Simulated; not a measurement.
# Zn2Au2Se3Zr3, r2SCAN: a self-consistent calculation at fixed positions

Program: an electronic-structure code (development build), plane waves with its own PAW datasets. The cell is a stack of two films. It was generated, and needn't be a real material.

## Input

Lengths are in Å, energies in eV and positions fractional. Keys for the starting density, mixing and convergence are left out.

```yaml
crystal:
  lattice:
    - [3.3288, -0.054402, 0.010644]
    - [-0.066923, 4.276157, -0.123686]
    - [0.04129, -0.390041, 13.161007]
  atoms:
    - { symbol: Zn, position: [0.044177, 0.595202, 0.074888] }
    - { symbol: Zn, position: [0.001553, 0.982067, 0.211649] }
    - { symbol: Au, position: [0.545995, 0.158381, 0.064067] }
    - { symbol: Au, position: [0.566244, 0.473551, 0.215749] }
    - { symbol: Se, position: [0.588335, 0.202423, 0.416901] }
    - { symbol: Se, position: [0.12355, 0.701701, 0.64689] }
    - { symbol: Se, position: [0.654301, 0.217648, 0.869578] }
    - { symbol: Zr, position: [0.116335, 0.722349, 0.411785] }
    - { symbol: Zr, position: [0.580914, 0.242361, 0.645652] }
    - { symbol: Zr, position: [0.086609, 0.730573, 0.886132] }
kpoints:
  mp_grid: { grid: [5, 4, 2], shift: [0.5, 0.0, 0.5] }
magnetization:
  spin_polarized: false
scf:
  occupations: { method: gaussian, width: 0.0286 }
  lower_state_search: "off"
hamiltonian:
  pseudopotentials: { kind: paw }
  xc: r2scan
basis:
  ecutwfc: 500
```

## Result

- Free energy: -62001.9847 eV per cell, -6200.1985 eV per atom (its zero depends on the PAW datasets)
- Energy extrapolated to zero smearing: -62001.9839 eV per cell
- Valence electrons: 146
- k-points at the start of the run: 20
- Spin: not polarised

Electrons near each atom are the smooth valence density's integral over a sphere (radii in Å: Zn 1.40, Au 1.40, Se 1.40, Zr 1.40). The spheres may overlap, only waves up to 11 Å⁻¹ are summed, and the values aren't ionic charges.

| Atom | Electrons |
|---|---|
| Zn 1 | 11.77 |
| Zn 2 | 11.47 |
| Au 3 | 18.24 |
| Au 4 | 18.26 |
| Se 5 | 15.32 |
| Se 6 | 15.33 |
| Se 7 | 15.39 |
| Zr 8 | 10.03 |
| Zr 9 | 10.06 |
| Zr 10 | 10.13 |

Long-wave Fourier components of the smooth valence density, as its integral over the cell times exp(-iG·r), in electrons:

| h k l | d, Å | Re | Im |
|---|---|---|---|
| 0 0 1 | 13.144 | 13.8 | -15.4 |
| 0 0 2 | 6.572 | -1.24 | -11.0 |
| 0 0 3 | 4.381 | -2.70 | -2.51 |
| 0 1 0 | 4.269 | -4.33 | -12.9 |
| 0 1 -1 | 4.132 | 5.33 | -10.2 |
| 0 1 1 | 3.992 | -4.66 | -5.24 |
| 0 1 -2 | 3.679 | -1.79 | -15.0 |
| 0 1 2 | 3.488 | 14.8 | 3.03 |
| 1 0 0 | 3.328 | -9.74 | 9.21 |
| 0 0 4 | 3.286 | -32.8 | 20.5 |
| 1 0 1 | 3.230 | 3.95 | 14.3 |
| 1 0 -1 | 3.222 | -6.25 | 0.71 |
| 0 1 -3 | 3.151 | 6.70 | 12.9 |
| 1 0 2 | 2.975 | -12.7 | -7.58 |

This state isn't known to be the ground state.
